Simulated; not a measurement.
# Ca4Si4Ge4, r2SCAN: a self-consistent calculation at fixed positions

Program: an electronic-structure code (development build), plane waves with its own PAW datasets. The cell is a known structure type with other elements put in, then strained and with its atoms displaced. It was generated, and needn't be a real material.

## Input

Lengths are in Å, energies in eV and positions fractional. Keys for the starting density, mixing and convergence are left out.

```yaml
crystal:
  lattice:
    - [4.082276, -0.038624, 0.09306]
    - [-2.074587, 3.680594, -0.035442]
    - [0.381382, 0.052472, 17.102316]
  atoms:
    - { symbol: Ca, position: [0.006863, 0.994327, 0.244856] }
    - { symbol: Ca, position: [0.044928, 0.050184, 0.752883] }
    - { symbol: Si, position: [0.33132, 0.736034, 0.141912] }
    - { symbol: Si, position: [0.662333, 0.334261, 0.652402] }
    - { symbol: Si, position: [0.270871, 0.655468, 0.354917] }
    - { symbol: Si, position: [0.705368, 0.351773, 0.856753] }
    - { symbol: Ge, position: [0.35153, 0.703184, 0.616529] }
    - { symbol: Ge, position: [0.70118, 0.328899, 0.113678] }
    - { symbol: Ge, position: [0.382926, 0.716823, 0.890771] }
    - { symbol: Ge, position: [0.70029, 0.32891, 0.389548] }
    - { symbol: Ca, position: [0.004551, 0.046696, 0.993617] }
    - { symbol: Ca, position: [0.991028, 0.987898, 0.494772] }
kpoints:
  mp_grid: { grid: [5, 5, 1], shift: [0.5, 0.5, 0.0] }
magnetization:
  spin_polarized: false
scf:
  occupations: { method: fermi_dirac, width: 0.084 }
  lower_state_search: "off"
hamiltonian:
  pseudopotentials: { kind: paw }
  xc: r2scan
basis:
  ecutwfc: 500
```

## Result

- Free energy: -27057.1581 eV per cell, -2254.7632 eV per atom (its zero depends on the PAW datasets)
- Energy extrapolated to zero smearing: -27057.0984 eV per cell
- Valence electrons: 112
- k-points at the start of the run: 13
- Spin: not polarised

Electrons near each atom are the smooth valence density's integral over a sphere (radii in Å: Ca 1.40, Si 1.40, Ge 1.40). The spheres may overlap, only waves up to 11 Å⁻¹ are summed, and the values aren't ionic charges.

| Atom | Electrons |
|---|---|
| Ca 1 | 8.52 |
| Ca 2 | 8.55 |
| Si 3 | 3.48 |
| Si 4 | 3.35 |
| Si 5 | 3.54 |
| Si 6 | 3.38 |
| Ge 7 | 13.09 |
| Ge 8 | 13.23 |
| Ge 9 | 13.16 |
| Ge 10 | 13.27 |
| Ca 11 | 8.45 |
| Ca 12 | 8.44 |

Long-wave Fourier components of the smooth valence density, as its integral over the cell times exp(-iG·r), in electrons:

| h k l | d, Å | Re | Im |
|---|---|---|---|
| 0 0 1 | 17.089 | 0.96 | 0.30 |
| 0 0 2 | 8.544 | 4.73 | 0.89 |
| 0 0 3 | 5.696 | -0.21 | -0.56 |
| 0 0 4 | 4.272 | -22.2 | 5.65 |
| 0 1 0 | 3.661 | 6.76 | -1.02 |
| 1 -1 0 | 3.592 | -5.72 | 2.90 |
| 0 1 1 | 3.584 | -17.4 | 0.67 |
| 0 1 -1 | 3.575 | 19.7 | -3.82 |
| 1 -1 1 | 3.541 | -17.9 | 5.21 |
| 1 0 0 | 3.535 | 2.11 | 2.61 |
| 1 0 1 | 3.491 | 18.8 | -5.06 |
| 1 -1 -1 | 3.490 | 18.8 | 0.06 |
| 1 0 -1 | 3.433 | -21.1 | 5.86 |
| 0 0 5 | 3.418 | 0.45 | -0.12 |

This state isn't known to be the ground state.
